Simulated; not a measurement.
# Sc2Si2Sm2, PBE: a self-consistent calculation at fixed positions

Program: an electronic-structure code (development build), plane waves with its own PAW datasets. The cell matches entry 1536911 of the Crystallography Open Database, at 0.996 times its volume per atom.

## Input

Lengths are in Å, energies in eV and positions fractional. Keys for the starting density, mixing and convergence are left out.

```yaml
crystal:
  lattice:
    - [0.0, 4.249797, 0.0]
    - [4.249797, 0.0, 0.0]
    - [2.124898, 2.124898, -7.770486]
  atoms:
    - { symbol: Sc, position: [0.5, 0.0, 0.0] }
    - { symbol: Sc, position: [0.0, 0.5, 0.0] }
    - { symbol: Si, position: [0.12, 0.12, 0.76] }
    - { symbol: Si, position: [0.88, 0.88, 0.24] }
    - { symbol: Sm, position: [0.3249, 0.3249, 0.3502] }
    - { symbol: Sm, position: [0.6751, 0.6751, 0.6498] }
kpoints:
  mp_grid: { grid: [5, 5, 3], shift: [0.0, 0.0, 0.0] }
magnetization:
  spin_polarized: false
scf:
  occupations: { method: fermi_dirac }
  lower_state_search: "off"
hamiltonian:
  pseudopotentials: { kind: paw }
  xc: pbe
basis:
  ecutwfc: 420
```

## Result

- Free energy: -22026.9050 eV per cell, -3671.1508 eV per atom (its zero depends on the PAW datasets)
- Energy extrapolated to zero smearing: -22026.0546 eV per cell
- Valence electrons: 62
- k-points at the start of the run: 24
- Spin: not polarised

Electrons near each atom are the smooth valence density's integral over a sphere (radii in Å: Sc 1.40, Si 1.40, Sm 1.40). The spheres may overlap, only waves up to 11 Å⁻¹ are summed, and the values aren't ionic charges.

| Atom | Electrons |
|---|---|
| Sc 1 | 9.64 |
| Sc 2 | 9.64 |
| Si 3 | 3.35 |
| Si 4 | 3.35 |
| Sm 5 | 13.68 |
| Sm 6 | 13.68 |

Long-wave Fourier components of the smooth valence density, as its integral over the cell times exp(-iG·r), in electrons:

| h k l | d, Å | Re | Im |
|---|---|---|---|
| 0 0 1 | 7.771 | 3.51 | 0.00 |
| 0 1 1 | 4.099 | -7.00 | 0.00 |
| 1 0 1 | 4.099 | -7.00 | 0.00 |
| 0 1 0 | 4.099 | -7.00 | 0.00 |
| 1 0 0 | 4.099 | -7.00 | 0.00 |
| 0 0 2 | 3.885 | 4.69 | 0.00 |
| 0 1 2 | 3.286 | 16.7 | 0.00 |
| 0 1 -1 | 3.286 | 16.7 | 0.00 |
| 1 0 2 | 3.286 | 16.7 | 0.00 |
| 1 0 -1 | 3.286 | 16.7 | 0.00 |
| 1 1 1 | 3.005 | 6.97 | 0.00 |
| 1 -1 0 | 3.005 | 6.97 | 0.00 |
| 1 1 0 | 2.803 | -21.2 | 0.00 |
| 1 1 2 | 2.803 | -21.2 | 0.00 |

This state isn't known to be the ground state.
